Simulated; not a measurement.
# Na4I2Cl2, PBEsol: a self-consistent calculation at fixed positions

Program: an electronic-structure code (development build), plane waves with its own PAW datasets. The cell is a known structure type with other elements put in, then strained and with its atoms displaced. It was generated, and needn't be a real material.

## Input

Lengths are in Å, energies in eV and positions fractional. Keys for the starting density, mixing and convergence are left out.

```yaml
crystal:
  lattice:
    - [4.422603, -0.006407, -0.005546]
    - [-0.01092, 7.579368, 0.014138]
    - [-0.005293, -2.584633, 7.225785]
  atoms:
    - { symbol: Na, position: [0.029071, 0.77152, 0.239586] }
    - { symbol: Na, position: [0.50419, 0.780682, 0.762605] }
    - { symbol: Na, position: [0.918795, 0.206637, 0.754741] }
    - { symbol: Na, position: [0.48925, 0.215343, 0.212832] }
    - { symbol: I, position: [0.505429, 0.464097, 0.974307] }
    - { symbol: I, position: [0.030937, 0.508373, 0.494085] }
    - { symbol: Cl, position: [0.949018, 0.001307, 0.996564] }
    - { symbol: Cl, position: [0.500994, 0.003297, 0.488411] }
kpoints:
  mp_grid: { grid: [4, 3, 3], shift: [0.0, 0.5, 0.0] }
magnetization:
  spin_polarized: false
scf:
  occupations: { method: fermi_dirac, width: 0.0155 }
  lower_state_search: "off"
hamiltonian:
  pseudopotentials: { kind: paw }
  xc: pbesol
basis:
  ecutwfc: 420
```

## Result

- Free energy: -22901.3000 eV per cell, -2862.6625 eV per atom (its zero depends on the PAW datasets)
- Energy extrapolated to zero smearing: -22901.3000 eV per cell
- Valence electrons: 84
- k-points at the start of the run: 19
- Spin: not polarised

Electrons near each atom are the smooth valence density's integral over a sphere (radii in Å: Na 1.40, I 1.40, Cl 1.28). The spheres may overlap, only waves up to 11 Å⁻¹ are summed, and the values aren't ionic charges.

| Atom | Electrons |
|---|---|
| Na 1 | 8.15 |
| Na 2 | 8.17 |
| Na 3 | 8.25 |
| Na 4 | 8.19 |
| I 5 | 15.16 |
| I 6 | 15.12 |
| Cl 7 | 6.20 |
| Cl 8 | 6.18 |

Long-wave Fourier components of the smooth valence density, as its integral over the cell times exp(-iG·r), in electrons:

| h k l | d, Å | Re | Im |
|---|---|---|---|
| 0 0 1 | 7.231 | 3.07 | 1.80 |
| 0 1 0 | 7.141 | -11.2 | -2.58 |
| 0 1 -1 | 6.231 | 0.45 | -3.78 |
| 1 0 0 | 4.423 | -1.58 | 1.62 |
| 0 1 1 | 4.397 | 1.74 | -5.39 |
| 1 0 -1 | 3.777 | -10.6 | 7.03 |
| 0 1 -2 | 3.775 | -17.4 | 1.33 |
| 1 0 1 | 3.769 | -21.9 | 1.22 |
| 1 -1 0 | 3.766 | -4.83 | -0.17 |
| 1 1 0 | 3.754 | 3.66 | 8.43 |
| 0 2 -1 | 3.737 | -3.01 | 4.58 |
| 0 0 2 | 3.615 | 4.23 | 2.87 |
| 1 -1 1 | 3.608 | 3.76 | -3.27 |
| 1 1 -1 | 3.605 | 6.06 | -3.98 |

This state isn't known to be the ground state.
